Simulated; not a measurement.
# Ba2Hg2Ge2Se8, a composed functional: a self-consistent calculation at fixed positions

Program: an electronic-structure code (development build), plane waves with its own PAW datasets. The cell is strained, with displaced atoms. It was generated, and needn't be a real material.

## Input

Lengths are in Å, energies in eV and positions fractional. Keys for the starting density, mixing and convergence are left out.

```yaml
crystal:
  lattice:
    - [-11.207634, -0.011017, 0.046744]
    - [-0.019281, -5.464511, 3.291983]
    - [-0.008482, 5.500228, 3.350933]
  atoms:
    - { symbol: Ba, position: [0.005173, 0.005663, 0.015958] }
    - { symbol: Ba, position: [0.502403, 0.006634, 0.00955] }
    - { symbol: Hg, position: [0.746584, 0.613313, 0.284217] }
    - { symbol: Hg, position: [0.247639, 0.273848, 0.621763] }
    - { symbol: Ge, position: [0.753998, 0.261849, 0.699637] }
    - { symbol: Ge, position: [0.254015, 0.709111, 0.265851] }
    - { symbol: Se, position: [0.421259, 0.923905, 0.460818] }
    - { symbol: Se, position: [0.59307, 0.460026, 0.91502] }
    - { symbol: Se, position: [0.084015, 0.918233, 0.457545] }
    - { symbol: Se, position: [0.910102, 0.45506, 0.926145] }
    - { symbol: Se, position: [0.750722, 0.9084, 0.710821] }
    - { symbol: Se, position: [0.254052, 0.697762, 0.902302] }
    - { symbol: Se, position: [0.751702, 0.172153, 0.30063] }
    - { symbol: Se, position: [0.253304, 0.28767, 0.167897] }
kpoints:
  mp_grid: { grid: [2, 3, 3], shift: [0.0, 0.5, 0.5] }
magnetization:
  spin_polarized: false
scf:
  occupations: { method: gaussian, width: 0.0458 }
  lower_state_search: "off"
hamiltonian:
  pseudopotentials: { kind: paw }
  xc: { exchange: { b88: 0.73, rpw86: 0.27 }, correlation: lyp }
basis:
  ecutwfc: 420
```

## Result

- Free energy: -92178.5737 eV per cell, -6584.1838 eV per atom (its zero depends on the PAW datasets)
- Energy extrapolated to zero smearing: -92178.5737 eV per cell
- Valence electrons: 216
- k-points at the start of the run: 10
- Spin: not polarised

Electrons near each atom are the smooth valence density's integral over a sphere (radii in Å: Ba 1.40, Hg 1.40, Ge 1.40, Se 1.40). The spheres may overlap, only waves up to 11 Å⁻¹ are summed, and the values aren't ionic charges.

| Atom | Electrons |
|---|---|
| Ba 1 | 7.35 |
| Ba 2 | 7.36 |
| Hg 3 | 18.57 |
| Hg 4 | 18.59 |
| Ge 5 | 13.41 |
| Ge 6 | 13.22 |
| Se 7 | 15.07 |
| Se 8 | 15.14 |
| Se 9 | 15.08 |
| Se 10 | 15.15 |
| Se 11 | 15.19 |
| Se 12 | 15.21 |
| Se 13 | 15.08 |
| Se 14 | 15.03 |

Long-wave Fourier components of the smooth valence density, as its integral over the cell times exp(-iG·r), in electrons:

| h k l | d, Å | Re | Im |
|---|---|---|---|
| 1 0 0 | 11.207 | -0.70 | 1.54 |
| 0 0 1 | 5.708 | 1.05 | -4.10 |
| 0 1 0 | 5.654 | 2.57 | -5.87 |
| 2 0 0 | 5.604 | -75.1 | 0.35 |
| 0 1 -1 | 5.482 | -53.2 | 0.41 |
| 1 0 1 | 5.099 | -10.1 | 6.30 |
| 1 0 -1 | 5.074 | 10.4 | 6.31 |
| 1 1 0 | 5.065 | 10.7 | -10.0 |
| 1 -1 0 | 5.032 | -10.5 | -7.39 |
| 1 1 -1 | 4.928 | 19.1 | -0.02 |
| 1 -1 1 | 4.921 | -19.8 | 0.56 |
| 2 0 1 | 4.011 | 16.1 | 10.1 |
| 2 1 0 | 3.997 | 20.6 | 13.1 |
| 2 0 -1 | 3.987 | 15.2 | -8.14 |

This state isn't known to be the ground state.
